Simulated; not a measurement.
# Cu2CaOsO6, r2SCAN: a self-consistent calculation at fixed positions

Program: an electronic-structure code (development build), plane waves with its own PAW datasets. The cell is a known structure type with other elements put in, at an estimated volume. It was generated, and needn't be a real material.

## Input

Lengths are in Å, energies in eV and positions fractional. Keys for the starting density, mixing and convergence are left out.

```yaml
crystal:
  lattice:
    - [0.0, 3.671134, 3.671134]
    - [3.671134, 0.0, 3.671134]
    - [3.671134, 3.671134, 0.0]
  atoms:
    - { symbol: Cu, position: [0.25, 0.25, 0.25] }
    - { symbol: Cu, position: [0.75, 0.75, 0.75] }
    - { symbol: Ca, position: [0.5, 0.5, 0.5] }
    - { symbol: Os, position: [0.0, 0.0, 0.0] }
    - { symbol: O, position: [0.767, 0.233, 0.233] }
    - { symbol: O, position: [0.233, 0.767, 0.233] }
    - { symbol: O, position: [0.233, 0.767, 0.767] }
    - { symbol: O, position: [0.767, 0.233, 0.767] }
    - { symbol: O, position: [0.233, 0.233, 0.767] }
    - { symbol: O, position: [0.767, 0.767, 0.233] }
kpoints:
  mp_grid: { grid: [4, 4, 4], shift: [0.0, 0.0, 0.0] }
magnetization:
  spin_polarized: false
scf:
  occupations: { method: gaussian, width: 0.034 }
  lower_state_search: "off"
hamiltonian:
  pseudopotentials: { kind: paw }
  xc: r2scan
basis:
  ecutwfc: 500
```

## Result

- Free energy: -29880.8552 eV per cell, -2988.0855 eV per atom (its zero depends on the PAW datasets)
- Energy extrapolated to zero smearing: -29880.8552 eV per cell
- Valence electrons: 100
- k-points at the start of the run: 8
- Spin: not polarised

Electrons near each atom are the smooth valence density's integral over a sphere (radii in Å: Cu 1.40, Ca 1.40, Os 1.40, O 0.95). The spheres may overlap, only waves up to 11 Å⁻¹ are summed, and the values aren't ionic charges.

| Atom | Electrons |
|---|---|
| Cu 1 | 17.97 |
| Cu 2 | 17.97 |
| Ca 3 | 10.22 |
| Os 4 | 18.80 |
| O 5 | 6.00 |
| O 6 | 6.00 |
| O 7 | 6.00 |
| O 8 | 6.00 |
| O 9 | 6.00 |
| O 10 | 6.00 |

Long-wave Fourier components of the smooth valence density, as its integral over the cell times exp(-iG·r), in electrons:

| h k l | d, Å | Re | Im |
|---|---|---|---|
| 1 1 1 | 4.239 | 7.38 | 0.00 |
| 0 0 1 | 4.239 | 7.38 | 0.00 |
| 0 1 0 | 4.239 | 7.38 | 0.00 |
| 1 0 0 | 4.239 | 7.38 | 0.00 |
| 0 1 1 | 3.671 | -4.06 | 0.00 |
| 1 0 1 | 3.671 | -4.06 | 0.00 |
| 1 1 0 | 3.671 | -4.06 | 0.00 |
| 1 2 1 | 2.596 | 32.0 | 0.00 |
| 2 1 1 | 2.596 | 32.0 | 0.00 |
| 0 1 -1 | 2.596 | 32.0 | 0.00 |
| 1 0 -1 | 2.596 | 32.0 | 0.00 |
| 1 1 2 | 2.596 | 32.0 | 0.00 |
| 1 -1 0 | 2.596 | 32.0 | 0.00 |
| 2 2 1 | 2.214 | 1.09 | 0.00 |

This state isn't known to be the ground state.
